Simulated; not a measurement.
# Ti2Te2, PBE +U: a self-consistent calculation at fixed positions

Program: an electronic-structure code (development build), plane waves with its own PAW datasets. The cell is a known structure type with other elements put in, at an estimated volume. It was generated, and needn't be a real material.

## Input

Lengths are in Å, energies in eV and positions fractional. Keys for the starting density, mixing and convergence are left out.

```yaml
crystal:
  lattice:
    - [5.90744128, 2.95372064, 2.95372064]
    - [2.95372064, 5.90744128, 2.95372064]
    - [2.95372064, 2.95372064, 5.90744128]
  atoms:
    - { symbol: Ti, position: [0.0, 0.0, 0.0], spin: 2.0 }
    - { symbol: Ti, position: [0.5, 0.5, 0.5], spin: -2.0 }
    - { symbol: Te, position: [0.25, 0.25, 0.25] }
    - { symbol: Te, position: [0.75, 0.75, 0.75] }
kpoints:
  mp_grid: { grid: [5, 5, 5], shift: [0.0, 0.0, 0.0] }
magnetization:
  spin_polarized: true
scf:
  occupations: { method: gaussian, width: 0.0116 }
hamiltonian:
  pseudopotentials: { kind: paw }
  xc: pbe
  hubbard:
    projectors: all-electron-ortho-atomic
    sites: [{ species: Ti, l: d, u_eff: 6.7 }]
basis:
  ecutwfc: 420
```

## Result

- Free energy: -18955.4742 eV per cell, -4738.8686 eV per atom (its zero depends on the PAW datasets)
- Energy extrapolated to zero smearing: -18955.4742 eV per cell
- Valence electrons: 56
- k-points at the start of the run: 63 (the crystal's symmetry wasn't imposed)
- Spin: collinear
- Total spin moment of the cell: about 0.0 μB

Electrons near each atom are the smooth valence density's integral over a sphere (radii in Å: Ti 1.40, Te 1.40). The spheres may overlap, only waves up to 11 Å⁻¹ are summed, and the values aren't ionic charges. The spin moments are the program's own, from other spheres that don't overlap.

| Atom | Electrons | Spin moment, μB |
|---|---|---|
| Ti 1 | 10.53 | 1.75 |
| Ti 2 | 10.53 | -1.75 |
| Te 3 | 14.36 | 0.00 |
| Te 4 | 14.36 | 0.00 |

Long-wave Fourier components of the smooth valence density, as its integral over the cell times exp(-iG·r), in electrons:

| h k l | d, Å | Re | Im |
|---|---|---|---|
| 2 2 2 | 3.411 | -5.15 | 0.00 |
| 0 1 1 | 3.411 | -5.05 | 0.00 |
| 1 0 1 | 3.411 | -5.15 | 0.00 |
| 1 1 0 | 3.411 | -5.15 | 0.00 |
| 1 1 2 | 2.954 | 32.9 | 0.00 |
| 1 2 1 | 2.954 | 32.9 | 0.00 |
| 2 1 1 | 2.954 | 32.9 | 0.00 |
| 2 3 3 | 2.089 | 23.2 | 0.00 |
| 3 2 3 | 2.089 | 22.8 | 0.00 |
| 3 3 2 | 2.089 | 22.8 | 0.00 |
| 0 1 -1 | 2.089 | 22.8 | 0.00 |
| 1 0 -1 | 2.089 | 23.2 | 0.00 |
| 1 -1 0 | 2.089 | 23.2 | 0.00 |
| 3 1 2 | 1.781 | -1.61 | 0.00 |

This state isn't known to be the ground state.
